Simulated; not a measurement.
# Cu2O4Ag2, a composed functional: a self-consistent calculation at fixed positions

Program: an electronic-structure code (development build), plane waves with its own PAW datasets. The cell matches entry 3000419 of the Crystallography Open Database, at 1.040 times its volume per atom.

## Input

Lengths are in Å, energies in eV and positions fractional. Keys for the starting density, mixing and convergence are left out.

```yaml
crystal:
  lattice:
    - [3.07866425, 0.0, 0.0]
    - [-1.53933212, 2.66620023, 0.0]
    - [0.0, 0.0, 12.55677636]
  atoms:
    - { symbol: Cu, position: [0.0, 0.0, 0.0] }
    - { symbol: Cu, position: [0.0, 0.0, 0.5] }
    - { symbol: O, position: [0.33333, 0.66667, 0.08333] }
    - { symbol: O, position: [0.66667, 0.33333, 0.58333] }
    - { symbol: O, position: [0.33333, 0.66667, 0.41667] }
    - { symbol: O, position: [0.66667, 0.33333, 0.91667] }
    - { symbol: Ag, position: [0.33333, 0.66667, 0.25] }
    - { symbol: Ag, position: [0.66667, 0.33333, 0.75] }
kpoints:
  mp_grid: { grid: [7, 7, 2], shift: [0.0, 0.0, 0.0] }
magnetization:
  spin_polarized: true
scf:
  occupations: { method: fermi_dirac }
hamiltonian:
  pseudopotentials: { kind: paw }
  xc: { exchange: r2scan, correlation: pbe }
basis:
  ecutwfc: 500
```

## Result

- Free energy: -30736.1066 eV per cell, -3842.0133 eV per atom (its zero depends on the PAW datasets)
- Energy extrapolated to zero smearing: -30736.0931 eV per cell
- Valence electrons: 100
- k-points at the start of the run: 50 (the crystal's symmetry wasn't imposed)
- Spin: collinear
- Total spin moment of the cell: about 0.0 μB

Electrons near each atom are the smooth valence density's integral over a sphere (radii in Å: Cu 1.40, O 0.95, Ag 1.40). The spheres may overlap, only waves up to 11 Å⁻¹ are summed, and the values aren't ionic charges. The spin moments are the program's own, from other spheres that don't overlap.

| Atom | Electrons | Spin moment, μB |
|---|---|---|
| Cu 1 | 18.72 | 0.97 |
| Cu 2 | 18.72 | -0.97 |
| O 3 | 5.64 | 0.45 |
| O 4 | 5.64 | -0.45 |
| O 5 | 5.64 | -0.45 |
| O 6 | 5.64 | 0.45 |
| Ag 7 | 18.10 | 0.00 |
| Ag 8 | 18.10 | 0.00 |

Long-wave Fourier components of the smooth valence density, as the integral over the cell of the density times exp(-iG·r), in electrons:

| h k l | d, Å | Re | Im |
|---|---|---|---|
| 0 0 2 | 6.278 | 12.3 | 0.00 |
| 0 0 4 | 3.139 | 46.1 | 0.00 |
| 1 0 0 | 2.666 | 7.49 | 0.00 |
| 1 -1 0 | 2.666 | 7.49 | 0.00 |
| 0 1 0 | 2.666 | 7.49 | 0.00 |
| 1 0 1 | 2.608 | -26.4 | 0.00 |
| 1 0 -1 | 2.608 | 26.4 | 0.00 |
| 1 -1 1 | 2.608 | 26.4 | 0.00 |
| 1 -1 -1 | 2.608 | -26.4 | 0.00 |
| 0 1 1 | 2.608 | 26.4 | 0.00 |
| 0 1 -1 | 2.608 | -26.4 | 0.00 |
| 1 0 2 | 2.454 | 32.8 | 0.00 |
| 1 0 -2 | 2.454 | 32.8 | 0.00 |
| 1 -1 2 | 2.454 | 32.8 | 0.00 |

This state isn't known to be the ground state.
